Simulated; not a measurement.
# Co, r2SCAN: a self-consistent calculation at fixed positions

Program: an electronic-structure code (development build), plane waves with its own PAW datasets. The system is an isolated atom, molecule or cluster in a periodic box.

## Input

Lengths are in Å, energies in eV and positions fractional. Keys for the starting density, mixing and convergence are left out.

```yaml
crystal:
  lattice:
    - [10.944819, 0.0, 0.0]
    - [0.0, 10.944819, 0.0]
    - [0.0, 0.0, 10.944819]
  atoms:
    - { symbol: Co, position: [0.5, 0.5, 0.5], spin: 3.0 }
kpoints:
  mp_grid: { grid: [1, 1, 1], shift: [0.0, 0.0, 0.0] }
magnetization:
  spin_polarized: true
scf:
  occupations: { method: gaussian, width: 0.0187 }
hamiltonian:
  pseudopotentials: { kind: paw }
  xc: r2scan
basis:
  ecutwfc: 500
```

## Result

- Free energy: -5126.8307 eV per cell, -5126.8307 eV per atom (its zero depends on the PAW datasets)
- Energy extrapolated to zero smearing: -5126.8307 eV per cell
- Valence electrons: 17
- k-points at the start of the run: 1 (the crystal's symmetry wasn't imposed)
- Spin: collinear
- Total spin moment of the cell: about 3.0 μB

Electrons near each atom are the smooth valence density's integral over a sphere (radii in Å: Co 1.39). The spheres may overlap, only waves up to 11 Å⁻¹ are summed, and the values aren't ionic charges. The spin moments are the program's own, from other spheres that don't overlap.

| Atom | Electrons | Spin moment, μB |
|---|---|---|
| Co 1 | 15.70 | 3.00 |

Long-wave Fourier components of the smooth valence density, as its integral over the cell times exp(-iG·r), in electrons:

| h k l | d, Å | Re | Im |
|---|---|---|---|
| 0 0 1 | 10.945 | -16.5 | 0.00 |
| 0 1 0 | 10.945 | -16.5 | 0.00 |
| 1 0 0 | 10.945 | -16.5 | 0.00 |
| 0 1 1 | 7.739 | 16.1 | 0.00 |
| 0 1 -1 | 7.739 | 16.0 | 0.00 |
| 1 0 1 | 7.739 | 16.1 | 0.00 |
| 1 0 -1 | 7.739 | 16.0 | 0.00 |
| 1 1 0 | 7.739 | 16.1 | 0.00 |
| 1 -1 0 | 7.739 | 16.0 | 0.00 |
| 1 1 1 | 6.319 | -15.7 | 0.00 |
| 1 1 -1 | 6.319 | -15.6 | 0.00 |
| 1 -1 1 | 6.319 | -15.6 | 0.00 |
| 1 -1 -1 | 6.319 | -15.6 | 0.00 |
| 0 0 2 | 5.472 | 15.2 | 0.00 |

This state isn't known to be the ground state.
